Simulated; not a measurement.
# Cr4O6, PBE: a self-consistent calculation at fixed positions

Program: an electronic-structure code (development build), plane waves with its own PAW datasets. The cell is strained, with displaced atoms. It was generated, and needn't be a real material.

## Input

Lengths are in Å, energies in eV and positions fractional. Keys for the starting density, mixing and convergence are left out.

```yaml
crystal:
  lattice:
    - [5.40636621, 0.00096457, -0.000405]
    - [3.10175042, 4.42892109, -0.00010201]
    - [3.10093937, 1.61483822, 4.12350554]
  atoms:
    - { symbol: Cr, position: [0.0866364, 0.10082439, 0.09044161] }
    - { symbol: Cr, position: [0.38180801, 0.39606796, 0.40051304] }
    - { symbol: Cr, position: [0.87358999, 0.93998107, 0.90856649] }
    - { symbol: Cr, position: [0.59958317, 0.59422447, 0.6041548] }
    - { symbol: O, position: [0.68356174, 0.81505397, 0.25470882] }
    - { symbol: O, position: [0.22349225, 0.72773108, 0.82560335] }
    - { symbol: O, position: [0.77996429, 0.26139925, 0.71747641] }
    - { symbol: O, position: [0.29187317, 0.19956468, 0.74642933] }
    - { symbol: O, position: [0.76787518, 0.28720852, 0.19418762] }
    - { symbol: O, position: [0.20561013, 0.72004001, 0.3141963] }
kpoints:
  mp_grid: { grid: [5, 5, 5], shift: [0.5, 0.5, 0.5] }
magnetization:
  spin_polarized: false
scf:
  occupations: { method: fermi_dirac }
  lower_state_search: "off"
hamiltonian:
  pseudopotentials: { kind: paw }
  xc: pbe
basis:
  ecutwfc: 420
```

## Result

- Free energy: -16888.1023 eV per cell, -1688.8102 eV per atom (its zero depends on the PAW datasets)
- Energy extrapolated to zero smearing: -16887.9895 eV per cell
- Valence electrons: 92
- k-points at the start of the run: 63
- Spin: not polarised

Electrons near each atom are the smooth valence density's integral over a sphere (radii in Å: Cr 1.40, O 0.95). The spheres may overlap, only waves up to 11 Å⁻¹ are summed, and the values aren't ionic charges.

| Atom | Electrons |
|---|---|
| Cr 1 | 18.71 |
| Cr 2 | 18.69 |
| Cr 3 | 19.31 |
| Cr 4 | 18.24 |
| O 5 | 6.46 |
| O 6 | 6.23 |
| O 7 | 7.02 |
| O 8 | 6.56 |
| O 9 | 6.61 |
| O 10 | 6.59 |

Long-wave Fourier components of the smooth valence density, as its integral over the cell times exp(-iG·r), in electrons:

| h k l | d, Å | Re | Im |
|---|---|---|---|
| 1 1 1 | 4.574 | 6.43 | 0.61 |
| 0 0 1 | 4.124 | 1.65 | 0.39 |
| 0 1 0 | 4.124 | 1.62 | -3.12 |
| 1 0 0 | 4.123 | 0.49 | 1.00 |
| 1 1 0 | 3.658 | 22.2 | 0.93 |
| 0 1 1 | 3.658 | 25.5 | -0.99 |
| 1 0 1 | 3.657 | 21.0 | 1.96 |
| 1 2 1 | 2.688 | -32.9 | 1.60 |
| 2 1 1 | 2.687 | -35.3 | -5.24 |
| 1 1 2 | 2.687 | -33.3 | 1.13 |
| 1 0 -1 | 2.496 | 25.8 | 3.04 |
| 0 1 -1 | 2.496 | 25.2 | -2.13 |
| 1 -1 0 | 2.496 | 22.9 | 4.85 |
| 2 2 1 | 2.317 | 0.80 | 3.00 |

This state isn't known to be the ground state.
